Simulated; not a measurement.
# Si8Mo4, PBE: a self-consistent calculation at fixed positions

Program: an electronic-structure code (development build), plane waves with its own PAW datasets. The cell is a known structure type with other elements put in, at an estimated volume. It was generated, and needn't be a real material.

## Input

Lengths are in Å, energies in eV and positions fractional. Keys for the starting density, mixing and convergence are left out.

```yaml
crystal:
  lattice:
    - [6.078201, 0.0, 0.0]
    - [0.0, 3.306932, 0.0]
    - [0.0, 0.0, 8.22373]
  atoms:
    - { symbol: Si, position: [0.865, 0.25, 0.0407] }
    - { symbol: Si, position: [0.635, 0.75, 0.5407] }
    - { symbol: Si, position: [0.365, 0.25, 0.4593] }
    - { symbol: Si, position: [0.135, 0.75, 0.9593] }
    - { symbol: Mo, position: [0.2498, 0.25, 0.1716] }
    - { symbol: Mo, position: [0.2502, 0.75, 0.6716] }
    - { symbol: Mo, position: [0.7498, 0.25, 0.3284] }
    - { symbol: Mo, position: [0.7502, 0.75, 0.8284] }
    - { symbol: Si, position: [0.9369, 0.25, 0.6319] }
    - { symbol: Si, position: [0.5631, 0.75, 0.1319] }
    - { symbol: Si, position: [0.4369, 0.25, 0.8681] }
    - { symbol: Si, position: [0.0631, 0.75, 0.3681] }
kpoints:
  mp_grid: { grid: [3, 5, 3], shift: [0.5, 0.0, 0.0] }
magnetization:
  spin_polarized: false
scf:
  occupations: { method: gaussian, width: 0.2787 }
  lower_state_search: "off"
hamiltonian:
  pseudopotentials: { kind: paw }
  xc: pbe
basis:
  ecutwfc: 420
```

## Result

- Free energy: -24915.9713 eV per cell, -2076.3309 eV per atom (its zero depends on the PAW datasets)
- Energy extrapolated to zero smearing: -24915.9488 eV per cell
- Valence electrons: 88
- k-points at the start of the run: 12
- Spin: not polarised

Electrons near each atom are the smooth valence density's integral over a sphere (radii in Å: Si 1.40, Mo 1.40). The spheres may overlap, only waves up to 11 Å⁻¹ are summed, and the values aren't ionic charges.

| Atom | Electrons |
|---|---|
| Si 1 | 3.99 |
| Si 2 | 3.99 |
| Si 3 | 3.99 |
| Si 4 | 3.99 |
| Mo 5 | 13.10 |
| Mo 6 | 13.10 |
| Mo 7 | 13.10 |
| Mo 8 | 13.10 |
| Si 9 | 3.73 |
| Si 10 | 3.73 |
| Si 11 | 3.73 |
| Si 12 | 3.73 |

Long-wave Fourier components of the smooth valence density, as its integral over the cell times exp(-iG·r), in electrons:

| h k l | d, Å | Re | Im |
|---|---|---|---|
| 1 0 1 | 4.888 | 0.22 | 0.00 |
| 1 0 -1 | 4.888 | 0.22 | 0.00 |
| 0 0 2 | 4.112 | -15.8 | 0.00 |
| 1 0 2 | 3.406 | -24.8 | 0.00 |
| 1 0 -2 | 3.406 | 24.8 | 0.00 |
| 0 1 1 | 3.068 | -25.8 | 0.00 |
| 0 1 -1 | 3.068 | 25.8 | 0.00 |
| 2 0 0 | 3.039 | -28.9 | 0.00 |
| 2 0 1 | 2.851 | -1.09 | 0.00 |
| 2 0 -1 | 2.851 | 1.09 | 0.00 |
| 1 1 1 | 2.739 | -11.7 | 0.00 |
| 1 1 -1 | 2.739 | -11.7 | 0.00 |
| 1 -1 1 | 2.739 | 11.7 | 0.00 |
| 1 -1 -1 | 2.739 | 11.7 | 0.00 |

This state isn't known to be the ground state.
